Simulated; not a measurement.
# Nd2Ni4, HSE06: a self-consistent calculation at fixed positions

Program: an electronic-structure code (development build), plane waves with its own PAW datasets. The cell is a known structure type with other elements put in, at an estimated volume. It was generated, and needn't be a real material.

## Input

Lengths are in Å, energies in eV and positions fractional. Keys for the starting density, mixing and convergence are left out.

```yaml
crystal:
  lattice:
    - [0.0, 3.775416, 3.775416]
    - [3.775416, 0.0, 3.775416]
    - [3.775416, 3.775416, 0.0]
  atoms:
    - { symbol: Nd, position: [0.0, 0.0, 0.0] }
    - { symbol: Nd, position: [0.25, 0.25, 0.25] }
    - { symbol: Ni, position: [0.625, 0.625, 0.625] }
    - { symbol: Ni, position: [0.125, 0.625, 0.625] }
    - { symbol: Ni, position: [0.625, 0.625, 0.125] }
    - { symbol: Ni, position: [0.625, 0.125, 0.625] }
kpoints:
  mp_grid: { grid: [3, 3, 3], shift: [0, 0, 0] }
magnetization:
  spin_polarized: false
scf:
  occupations: { method: gaussian, width: 0.0656 }
hamiltonian:
  pseudopotentials: { kind: paw }
  xc: hse06
basis:
  ecutwfc: 420
```

## Result

The hybrid ran on the mesh above. Its free energy and density were then corrected to a 4×4×4 mesh, by adding the change that a PBE run showed between the two meshes.

- Free energy: -38011.9017 eV per cell, -6335.3170 eV per atom (its zero depends on the PAW datasets)
- Valence electrons: 100
- Spin: not polarised

Electrons near each atom are the smooth valence density's integral over a sphere (radii in Å: Nd 1.40, Ni 1.38). The spheres may overlap, only waves up to 11 Å⁻¹ are summed, and the values aren't ionic charges.

| Atom | Electrons |
|---|---|
| Nd 1 | 11.69 |
| Nd 2 | 11.69 |
| Ni 3 | 17.56 |
| Ni 4 | 17.56 |
| Ni 5 | 17.56 |
| Ni 6 | 17.56 |

Long-wave Fourier components of the smooth valence density, as its integral over the cell times exp(-iG·r), in electrons:

| h k l | d, Å | Re | Im |
|---|---|---|---|
| 0 0 1 | 4.359 | -12.9 | 12.9 |
| 0 1 0 | 4.359 | -12.9 | 12.9 |
| 1 0 0 | 4.359 | -12.9 | 12.9 |
| 1 1 1 | 4.359 | -12.9 | -12.9 |
| 0 1 -1 | 2.670 | 11.0 | 0.01 |
| 1 0 -1 | 2.670 | 11.1 | 0.04 |
| 1 1 2 | 2.670 | 11.1 | -0.02 |
| 1 2 1 | 2.670 | 11.1 | 0.00 |
| 1 -1 0 | 2.670 | 11.0 | 0.01 |
| 2 1 1 | 2.670 | 11.1 | 0.02 |
| 0 1 2 | 2.277 | 20.7 | 20.7 |
| 0 2 1 | 2.277 | 20.7 | 20.7 |
| 1 0 2 | 2.277 | 20.7 | 20.7 |
| 1 1 -1 | 2.277 | 20.7 | -20.7 |

This state isn't known to be the ground state.
